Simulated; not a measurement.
# Te3Ti, BLYP: a self-consistent calculation at fixed positions

Program: an electronic-structure code (development build), plane waves with its own PAW datasets. The cell is a known structure type with other elements put in, at an estimated volume. It was generated, and needn't be a real material.

## Input

Lengths are in Å, energies in eV and positions fractional. Keys for the starting density, mixing and convergence are left out.

```yaml
crystal:
  lattice:
    - [4.969085, 0.0, 0.0]
    - [0.0, 4.969085, 0.0]
    - [0.0, 0.0, 4.969085]
  atoms:
    - { symbol: Te, position: [0.0, 0.5, 0.5] }
    - { symbol: Te, position: [0.5, 0.0, 0.5] }
    - { symbol: Te, position: [0.5, 0.5, 0.0] }
    - { symbol: Ti, position: [0.0, 0.0, 0.0] }
kpoints:
  mp_grid: { grid: [4, 4, 4], shift: [0.0, 0.0, 0.0] }
magnetization:
  spin_polarized: false
scf:
  occupations: { method: fermi_dirac }
  lower_state_search: "off"
hamiltonian:
  pseudopotentials: { kind: paw }
  xc: blyp
basis:
  ecutwfc: 420
```

## Result

- Free energy: -23495.3498 eV per cell, -5873.8374 eV per atom (its zero depends on the PAW datasets)
- Energy extrapolated to zero smearing: -23495.2050 eV per cell
- Valence electrons: 60
- k-points at the start of the run: 10
- Spin: not polarised

Electrons near each atom are the smooth valence density's integral over a sphere (radii in Å: Te 1.40, Ti 1.40). The spheres may overlap, only waves up to 11 Å⁻¹ are summed, and the values aren't ionic charges.

| Atom | Electrons |
|---|---|
| Te 1 | 13.97 |
| Te 2 | 13.97 |
| Te 3 | 13.97 |
| Ti 4 | 10.35 |

Long-wave Fourier components of the smooth valence density, as its integral over the cell times exp(-iG·r), in electrons:

| h k l | d, Å | Re | Im |
|---|---|---|---|
| 0 0 1 | 4.969 | -3.25 | 0.00 |
| 0 1 0 | 4.969 | -3.25 | 0.00 |
| 1 0 0 | 4.969 | -3.25 | 0.00 |
| 0 1 1 | 3.514 | -2.61 | 0.00 |
| 0 1 -1 | 3.514 | -2.61 | 0.00 |
| 1 0 1 | 3.514 | -2.61 | 0.00 |
| 1 0 -1 | 3.514 | -2.61 | 0.00 |
| 1 1 0 | 3.514 | -2.61 | 0.00 |
| 1 -1 0 | 3.514 | -2.61 | 0.00 |
| 1 1 1 | 2.869 | 34.0 | 0.00 |
| 1 1 -1 | 2.869 | 34.0 | 0.00 |
| 1 -1 1 | 2.869 | 34.0 | 0.00 |
| 1 -1 -1 | 2.869 | 34.0 | 0.00 |
| 0 0 2 | 2.485 | 29.5 | 0.00 |

This state isn't known to be the ground state.
